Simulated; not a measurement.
# Al7N8, PBE: a self-consistent calculation at fixed positions

Program: an electronic-structure code (development build), plane waves with its own PAW datasets. The cell is a crystal's, with a point defect. It was generated, and needn't be a real material.

## Input

Lengths are in Å, energies in eV and positions fractional. Keys for the starting density, mixing and convergence are left out.

```yaml
crystal:
  lattice:
    - [0.0, 4.36813251, 4.36813251]
    - [4.36813251, 0.0, 4.36813251]
    - [4.36813251, 4.36813251, 0.0]
  atoms:
    - { symbol: Al, position: [0.0, 0.0, 0.5] }
    - { symbol: Al, position: [0.0, 0.5, 0.0] }
    - { symbol: Al, position: [0.0, 0.5, 0.5] }
    - { symbol: Al, position: [0.5, 0.0, 0.0] }
    - { symbol: Al, position: [0.5, 0.0, 0.5] }
    - { symbol: Al, position: [0.5, 0.5, 0.0] }
    - { symbol: Al, position: [0.5, 0.5, 0.5] }
    - { symbol: "N", position: [0.126019315, 0.126019315, 0.126019315], spin: 0.5 }
    - { symbol: "N", position: [0.126019315, 0.126019315, 0.621942056], spin: 0.5 }
    - { symbol: "N", position: [0.126019315, 0.621942056, 0.126019315], spin: 0.5 }
    - { symbol: "N", position: [0.125, 0.625, 0.625] }
    - { symbol: "N", position: [0.621942056, 0.126019315, 0.126019315], spin: 0.5 }
    - { symbol: "N", position: [0.625, 0.125, 0.625] }
    - { symbol: "N", position: [0.625, 0.625, 0.125] }
    - { symbol: "N", position: [0.625, 0.625, 0.625] }
kpoints:
  mp_grid: { grid: [4, 4, 4], shift: [0.0, 0.0, 0.0] }
magnetization:
  spin_polarized: true
scf:
  occupations: { method: fermi_dirac }
hamiltonian:
  pseudopotentials: { kind: paw }
  xc: pbe
basis:
  ecutwfc: 420
total_charge: -1
```

## Result

- Free energy: -6840.5876 eV per cell, -456.0392 eV per atom (its zero depends on the PAW datasets)
- Energy extrapolated to zero smearing: -6840.5687 eV per cell
- Valence electrons: 62
- k-points at the start of the run: 8
- Spin: collinear
- Total spin moment of the cell: about 2.0 μB

Electrons near each atom are the smooth valence density's integral over a sphere (radii in Å: Al 1.40, N 1.02). The spheres may overlap, only waves up to 11 Å⁻¹ are summed, and the values aren't ionic charges. The spin moments are the program's own, from other spheres that don't overlap.

| Atom | Electrons | Spin moment, μB |
|---|---|---|
| Al 1 | 3.51 | 0.00 |
| Al 2 | 3.51 | 0.00 |
| Al 3 | 3.51 | 0.00 |
| Al 4 | 3.51 | 0.00 |
| Al 5 | 3.51 | 0.00 |
| Al 6 | 3.51 | 0.00 |
| Al 7 | 3.50 | 0.00 |
| N 8 | 4.96 | 0.38 |
| N 9 | 4.96 | 0.38 |
| N 10 | 4.96 | 0.38 |
| N 11 | 5.20 | 0.00 |
| N 12 | 4.96 | 0.38 |
| N 13 | 5.20 | 0.00 |
| N 14 | 5.20 | 0.00 |
| N 15 | 5.20 | 0.00 |

Long-wave Fourier components of the smooth valence density, as its integral over the cell times exp(-iG·r), in electrons:

| h k l | d, Å | Re | Im |
|---|---|---|---|
| 0 0 1 | 5.044 | -1.69 | -0.14 |
| 0 1 0 | 5.044 | -1.69 | -0.14 |
| 1 0 0 | 5.044 | -1.69 | -0.14 |
| 1 1 1 | 5.044 | -1.69 | 0.14 |
| 0 1 1 | 4.368 | -1.50 | 0.00 |
| 1 0 1 | 4.368 | -1.50 | 0.00 |
| 1 1 0 | 4.368 | -1.50 | 0.00 |
| 1 2 1 | 3.089 | -0.54 | 0.00 |
| 2 1 1 | 3.089 | -0.54 | 0.00 |
| 0 1 -1 | 3.089 | -0.54 | 0.00 |
| 1 0 -1 | 3.089 | -0.54 | 0.00 |
| 1 1 2 | 3.089 | -0.54 | 0.00 |
| 1 -1 0 | 3.089 | -0.54 | 0.00 |
| 1 1 -1 | 2.634 | -0.17 | -0.13 |

This state isn't known to be the ground state.
